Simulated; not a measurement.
# Yb4Rh4In4, PBE: a self-consistent calculation at fixed positions

Program: an electronic-structure code (development build), plane waves with its own PAW datasets. The cell matches entry 1534750 of the Crystallography Open Database, at 1.046 times its volume per atom.

## Input

Lengths are in Å, energies in eV and positions fractional. Keys for the starting density, mixing and convergence are left out.

```yaml
crystal:
  lattice:
    - [7.03259915, 0.0, 0.0]
    - [0.0, 4.20291428, 0.0]
    - [0.0, 0.0, 8.61693849]
  symmetry: { detect: false, time_reversal: true }
  atoms:
    - { symbol: Yb, position: [0.03783, 0.25, 0.82389], spin: 1.0 }
    - { symbol: Yb, position: [0.46217, 0.75, 0.32389], spin: 1.0 }
    - { symbol: Yb, position: [0.53783, 0.25, 0.67611], spin: 1.0 }
    - { symbol: Yb, position: [0.96217, 0.75, 0.17611], spin: 1.0 }
    - { symbol: Rh, position: [0.747, 0.25, 0.36568], spin: 1.0 }
    - { symbol: Rh, position: [0.753, 0.75, 0.86568], spin: 1.0 }
    - { symbol: Rh, position: [0.247, 0.25, 0.13432], spin: 1.0 }
    - { symbol: Rh, position: [0.253, 0.75, 0.63432], spin: 1.0 }
    - { symbol: In, position: [0.1425, 0.25, 0.441] }
    - { symbol: In, position: [0.3575, 0.75, 0.941] }
    - { symbol: In, position: [0.6425, 0.25, 0.059] }
    - { symbol: In, position: [0.8575, 0.75, 0.559] }
kpoints:
  mp_grid: { grid: [3, 4, 2], shift: [0.0, 0.5, 0.5] }
magnetization:
  spin_polarized: true
scf:
  occupations: { method: fermi_dirac }
  lower_state_search: "off"
hamiltonian:
  pseudopotentials: { kind: paw }
  xc: pbe
basis:
  ecutwfc: 420
```

## Result

- Free energy: -103190.4216 eV per cell, -8599.2018 eV per atom (its zero depends on the PAW datasets)
- Energy extrapolated to zero smearing: -103190.1348 eV per cell
- Valence electrons: 216
- k-points at the start of the run: 12
- Spin: collinear, with every site's spin moment under 0.01 μB

Electrons near each atom are the smooth valence density's integral over a sphere (radii in Å: Yb 1.40, Rh 1.40, In 1.40). The spheres may overlap, only waves up to 11 Å⁻¹ are summed, and the values aren't ionic charges.

| Atom | Electrons |
|---|---|
| Yb 1 | 22.07 |
| Yb 2 | 22.07 |
| Yb 3 | 22.07 |
| Yb 4 | 22.07 |
| Rh 5 | 16.29 |
| Rh 6 | 16.29 |
| Rh 7 | 16.29 |
| Rh 8 | 16.29 |
| In 9 | 11.60 |
| In 10 | 11.60 |
| In 11 | 11.60 |
| In 12 | 11.60 |

Long-wave Fourier components of the smooth valence density, as its integral over the cell times exp(-iG·r), in electrons:

| h k l | d, Å | Re | Im |
|---|---|---|---|
| 1 0 1 | 5.448 | 12.1 | 0.00 |
| 1 0 -1 | 5.448 | 12.1 | 0.00 |
| 0 0 2 | 4.309 | -24.4 | 0.00 |
| 0 1 1 | 3.777 | 15.1 | 0.00 |
| 0 1 -1 | 3.777 | -15.1 | 0.00 |
| 1 0 2 | 3.674 | -17.1 | 0.00 |
| 1 0 -2 | 3.674 | 17.1 | 0.00 |
| 2 0 0 | 3.516 | 7.55 | 0.00 |
| 1 1 1 | 3.328 | -14.3 | 0.00 |
| 1 1 -1 | 3.328 | -14.3 | 0.00 |
| 1 -1 1 | 3.328 | 14.3 | 0.00 |
| 1 -1 -1 | 3.328 | 14.3 | 0.00 |
| 2 0 1 | 3.256 | 15.4 | 0.00 |
| 2 0 -1 | 3.256 | -15.4 | 0.00 |

This state isn't known to be the ground state.
